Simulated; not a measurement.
# K2Cu3Cl2O4, r2SCAN: a self-consistent calculation at fixed positions

Program: an electronic-structure code (development build), plane waves with its own PAW datasets. The cell is a known structure type with other elements put in, at an estimated volume. It was generated, and needn't be a real material.

## Input

Lengths are in Å, energies in eV and positions fractional. Keys for the starting density, mixing and convergence are left out.

```yaml
crystal:
  lattice:
    - [0.0, 5.493136, 0.0]
    - [5.493136, 0.0, 0.0]
    - [2.746568, 2.746568, -6.331387]
  atoms:
    - { symbol: K, position: [0.362, 0.362, 0.276] }
    - { symbol: K, position: [0.638, 0.638, 0.724] }
    - { symbol: Cu, position: [0.5, 0.0, 0.0] }
    - { symbol: Cu, position: [0.0, 0.5, 0.0] }
    - { symbol: Cu, position: [0.0, 0.0, 0.0] }
    - { symbol: Cl, position: [0.75, 0.25, 0.5] }
    - { symbol: Cl, position: [0.25, 0.75, 0.5] }
    - { symbol: O, position: [0.25, 0.25, 0.0] }
    - { symbol: O, position: [0.25, 0.75, 0.0] }
    - { symbol: O, position: [0.75, 0.75, 0.0] }
    - { symbol: O, position: [0.75, 0.25, 0.0] }
kpoints:
  mp_grid: { grid: [4, 4, 3], shift: [0.0, 0.0, 0.0] }
magnetization:
  spin_polarized: false
scf:
  occupations: { method: fermi_dirac, width: 0.0367 }
  lower_state_search: "off"
hamiltonian:
  pseudopotentials: { kind: paw }
  xc: r2scan
basis:
  ecutwfc: 500
```

## Result

- Free energy: -27420.6226 eV per cell, -2492.7839 eV per atom (its zero depends on the PAW datasets)
- Energy extrapolated to zero smearing: -27420.6095 eV per cell
- Valence electrons: 113
- k-points at the start of the run: 17
- Spin: not polarised

Electrons near each atom are the smooth valence density's integral over a sphere (radii in Å: K 1.40, Cu 1.40, Cl 1.28, O 0.95). The spheres may overlap, only waves up to 11 Å⁻¹ are summed, and the values aren't ionic charges.

| Atom | Electrons |
|---|---|
| K 1 | 7.95 |
| K 2 | 7.95 |
| Cu 3 | 18.93 |
| Cu 4 | 18.93 |
| Cu 5 | 19.03 |
| Cl 6 | 6.17 |
| Cl 7 | 6.17 |
| O 8 | 5.64 |
| O 9 | 5.64 |
| O 10 | 5.64 |
| O 11 | 5.64 |

Long-wave Fourier components of the smooth valence density, as its integral over the cell times exp(-iG·r), in electrons:

| h k l | d, Å | Re | Im |
|---|---|---|---|
| 0 0 1 | 6.331 | 60.5 | 0.00 |
| 0 1 0 | 5.039 | 7.74 | 0.00 |
| 0 1 1 | 5.039 | 7.74 | 0.00 |
| 1 0 0 | 5.039 | 7.74 | 0.00 |
| 1 0 1 | 5.039 | 7.74 | 0.00 |
| 1 1 1 | 3.884 | -13.0 | 0.00 |
| 1 -1 0 | 3.884 | -13.0 | 0.00 |
| 0 1 2 | 3.347 | 24.6 | 0.00 |
| 0 1 -1 | 3.347 | 24.6 | 0.00 |
| 1 0 2 | 3.347 | 24.6 | 0.00 |
| 1 0 -1 | 3.347 | 24.6 | 0.00 |
| 1 1 0 | 3.311 | -8.72 | 0.00 |
| 1 1 2 | 3.311 | -8.72 | 0.00 |
| 1 -1 1 | 3.311 | -8.72 | 0.00 |

This state isn't known to be the ground state.
